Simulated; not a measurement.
# Pt2Ru2As2S4, BLYP: a self-consistent calculation at fixed positions

Program: an electronic-structure code (development build), plane waves with its own PAW datasets. The cell is a known structure type with other elements put in, then strained and with its atoms displaced. It was generated, and needn't be a real material.

## Input

Lengths are in Å, energies in eV and positions fractional. Keys for the starting density, mixing and convergence are left out.

```yaml
crystal:
  lattice:
    - [3.722354, 0.050831, -0.021415]
    - [1.75375, -7.955092, 0.022049]
    - [0.033365, 0.024149, -5.818264]
  atoms:
    - { symbol: Pt, position: [0.217506, 0.643977, 0.752725] }
    - { symbol: Pt, position: [0.874879, 0.366351, 0.252455] }
    - { symbol: Ru, position: [0.481335, 0.105974, 0.755727] }
    - { symbol: Ru, position: [0.604632, 0.901675, 0.24005] }
    - { symbol: As, position: [0.251839, 0.553175, 0.119574] }
    - { symbol: As, position: [0.811948, 0.465762, 0.614759] }
    - { symbol: S, position: [0.463127, 0.161451, 0.329018] }
    - { symbol: S, position: [0.650143, 0.831807, 0.849071] }
    - { symbol: S, position: [0.15581, 0.776807, 0.368297] }
    - { symbol: S, position: [0.928523, 0.234695, 0.848978] }
kpoints:
  mp_grid: { grid: [5, 3, 3], shift: [0.0, 0.5, 0.5] }
magnetization:
  spin_polarized: false
scf:
  occupations: { method: fermi_dirac }
  lower_state_search: "off"
hamiltonian:
  pseudopotentials: { kind: paw }
  xc: blyp
basis:
  ecutwfc: 420
```

## Result

- Free energy: -50243.5273 eV per cell, -5024.3527 eV per atom (its zero depends on the PAW datasets)
- Energy extrapolated to zero smearing: -50243.4636 eV per cell
- Valence electrons: 122
- k-points at the start of the run: 23
- Spin: not polarised

Electrons near each atom are the smooth valence density's integral over a sphere (radii in Å: Pt 1.40, Ru 1.40, As 1.40, S 1.32). The spheres may overlap, only waves up to 11 Å⁻¹ are summed, and the values aren't ionic charges.

| Atom | Electrons |
|---|---|
| Pt 1 | 17.38 |
| Pt 2 | 17.29 |
| Ru 3 | 15.46 |
| Ru 4 | 15.58 |
| As 5 | 14.52 |
| As 6 | 14.56 |
| S 7 | 5.61 |
| S 8 | 5.64 |
| S 9 | 5.75 |
| S 10 | 5.81 |

Long-wave Fourier components of the smooth valence density, as its integral over the cell times exp(-iG·r), in electrons:

| h k l | d, Å | Re | Im |
|---|---|---|---|
| 0 1 0 | 7.978 | -17.7 | 1.76 |
| 0 0 1 | 5.818 | 1.17 | -0.24 |
| 0 1 -1 | 4.719 | 3.34 | 4.24 |
| 0 1 1 | 4.683 | -0.40 | 4.02 |
| 0 2 0 | 3.989 | 11.3 | -2.02 |
| 1 0 0 | 3.646 | -4.84 | 1.92 |
| 1 1 0 | 3.602 | -11.0 | 3.33 |
| 0 2 -1 | 3.302 | -33.5 | -4.30 |
| 0 2 1 | 3.278 | 31.4 | -8.71 |
| 1 0 1 | 3.107 | 4.65 | -13.9 |
| 1 -1 0 | 3.088 | -42.6 | 9.90 |
| 1 1 1 | 3.075 | -5.02 | 15.2 |
| 1 0 -1 | 3.071 | -11.0 | -7.69 |
| 1 1 -1 | 3.050 | 8.09 | 8.63 |

This state isn't known to be the ground state.
